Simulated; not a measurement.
# Pa2O4, r2SCAN0: a self-consistent calculation at fixed positions

Program: an electronic-structure code (development build), plane waves with its own PAW datasets. The cell is strained, with displaced atoms. It was generated, and needn't be a real material.

## Input

Lengths are in Å, energies in eV and positions fractional. Keys for the starting density, mixing and convergence are left out.

```yaml
crystal:
  lattice:
    - [-2.79987, 5.583269, 2.770931]
    - [2.746242, -0.012862, 2.743026]
    - [2.761042, 2.786051, -0.027661]
  atoms:
    - { symbol: Pa, position: [0.997251, 0.024552, 0.987887] }
    - { symbol: Pa, position: [0.494823, 0.511097, 0.011241] }
    - { symbol: O, position: [0.109516, 0.349414, 0.267412] }
    - { symbol: O, position: [0.602887, 0.885887, 0.226909] }
    - { symbol: O, position: [0.384328, 0.146787, 0.731647] }
    - { symbol: O, position: [0.876749, 0.654703, 0.699418] }
kpoints:
  mp_grid: { grid: [2, 3, 3], shift: [0, 0, 0] }
magnetization:
  spin_polarized: false
scf:
  occupations: { method: fermi_dirac }
hamiltonian:
  pseudopotentials: { kind: paw }
  xc: r2scan0
basis:
  ecutwfc: 500
```

## Result

The hybrid ran on the mesh above. Its free energy and density were then corrected to a 3×5×6 mesh, by adding the change that an r2SCAN run showed between the two meshes.

- Free energy: -29590.2968 eV per cell, -4931.7161 eV per atom (its zero depends on the PAW datasets)
- Valence electrons: 50
- k-points at the start of the run: 10
- Spin: not polarised

Electrons near each atom are the smooth valence density's integral over a sphere (radii in Å: Pa 1.40, O 0.95). The spheres may overlap, only waves up to 11 Å⁻¹ are summed, and the values aren't ionic charges.

| Atom | Electrons |
|---|---|
| Pa 1 | 9.58 |
| Pa 2 | 9.60 |
| O 3 | 5.79 |
| O 4 | 5.80 |
| O 5 | 5.79 |
| O 6 | 5.78 |

Long-wave Fourier components of the smooth valence density, as the integral over the cell of the density times exp(-iG·r), in electrons:

| h k l | d, Å | Re | Im |
|---|---|---|---|
| 1 0 0 | 6.438 | -0.33 | -0.14 |
| 1 0 1 | 3.367 | -1.82 | 0.61 |
| 0 1 0 | 3.329 | 0.95 | -1.08 |
| 0 1 1 | 3.320 | 0.65 | -0.06 |
| 0 0 1 | 3.220 | 8.55 | -0.17 |
| 2 0 0 | 3.219 | 13.3 | 0.76 |
| 1 -1 0 | 3.197 | 10.7 | 1.38 |
| 1 1 1 | 3.177 | 8.64 | -1.01 |
| 2 0 1 | 2.792 | -8.65 | -2.99 |
| 1 -1 -1 | 2.767 | -9.24 | 1.39 |
| 1 1 0 | 2.764 | -8.93 | -0.42 |
| 1 0 -1 | 2.557 | -1.23 | -0.33 |
| 2 -1 0 | 2.551 | 1.42 | -0.08 |
| 2 1 1 | 2.535 | 1.13 | 0.59 |

This state isn't known to be the ground state.
